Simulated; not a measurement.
# Hg2Sr2, PBE: a self-consistent calculation at fixed positions

Program: an electronic-structure code (development build), plane waves with its own PAW datasets. The cell is strained, with displaced atoms. It was generated, and needn't be a real material.

## Input

Lengths are in Å, energies in eV and positions fractional. Keys for the starting density, mixing and convergence are left out.

```yaml
crystal:
  lattice:
    - [3.946098, 0.083721, -3.837645]
    - [0.012659, 3.932281, -0.071062]
    - [3.978658, -0.058403, 3.870205]
  atoms:
    - { symbol: Hg, position: [0.032247, 0.017981, 0.989091] }
    - { symbol: Hg, position: [0.512552, 0.996858, 0.522685] }
    - { symbol: Sr, position: [0.003039, 0.463879, 0.501904] }
    - { symbol: Sr, position: [0.493454, 0.430418, 0.024257] }
kpoints:
  mp_grid: { grid: [3, 5, 3], shift: [0.5, 0.0, 0.5] }
magnetization:
  spin_polarized: false
scf:
  occupations: { method: fermi_dirac }
  lower_state_search: "off"
hamiltonian:
  pseudopotentials: { kind: paw }
  xc: pbe
basis:
  ecutwfc: 420
```

## Result

- Free energy: -34717.3621 eV per cell, -8679.3405 eV per atom (its zero depends on the PAW datasets)
- Energy extrapolated to zero smearing: -34717.3333 eV per cell
- Valence electrons: 60
- k-points at the start of the run: 23
- Spin: not polarised

Electrons near each atom are the smooth valence density's integral over a sphere (radii in Å: Hg 1.40, Sr 1.40). The spheres may overlap, only waves up to 11 Å⁻¹ are summed, and the values aren't ionic charges.

| Atom | Electrons |
|---|---|
| Hg 1 | 18.62 |
| Hg 2 | 18.61 |
| Sr 3 | 8.05 |
| Sr 4 | 8.06 |

Long-wave Fourier components of the smooth valence density, as its integral over the cell times exp(-iG·r), in electrons:

| h k l | d, Å | Re | Im |
|---|---|---|---|
| 0 0 1 | 5.547 | 0.05 | 2.58 |
| 1 0 0 | 5.500 | -0.29 | -2.57 |
| 1 0 1 | 3.962 | 17.7 | -4.49 |
| 0 1 0 | 3.930 | 18.7 | -5.34 |
| 1 0 -1 | 3.852 | 17.5 | -4.15 |
| 1 1 0 | 3.245 | -1.09 | -2.07 |
| 0 1 -1 | 3.240 | 0.64 | -6.12 |
| 0 1 1 | 3.175 | 0.17 | 0.66 |
| 1 -1 0 | 3.152 | -0.22 | -0.58 |
| 1 1 -1 | 2.803 | 30.1 | -0.04 |
| 1 1 1 | 2.800 | 31.0 | -3.07 |
| 1 -1 1 | 2.781 | 30.6 | -6.26 |
| 0 0 2 | 2.774 | 30.8 | -3.03 |
| 2 0 0 | 2.750 | 30.2 | -6.19 |

This state isn't known to be the ground state.
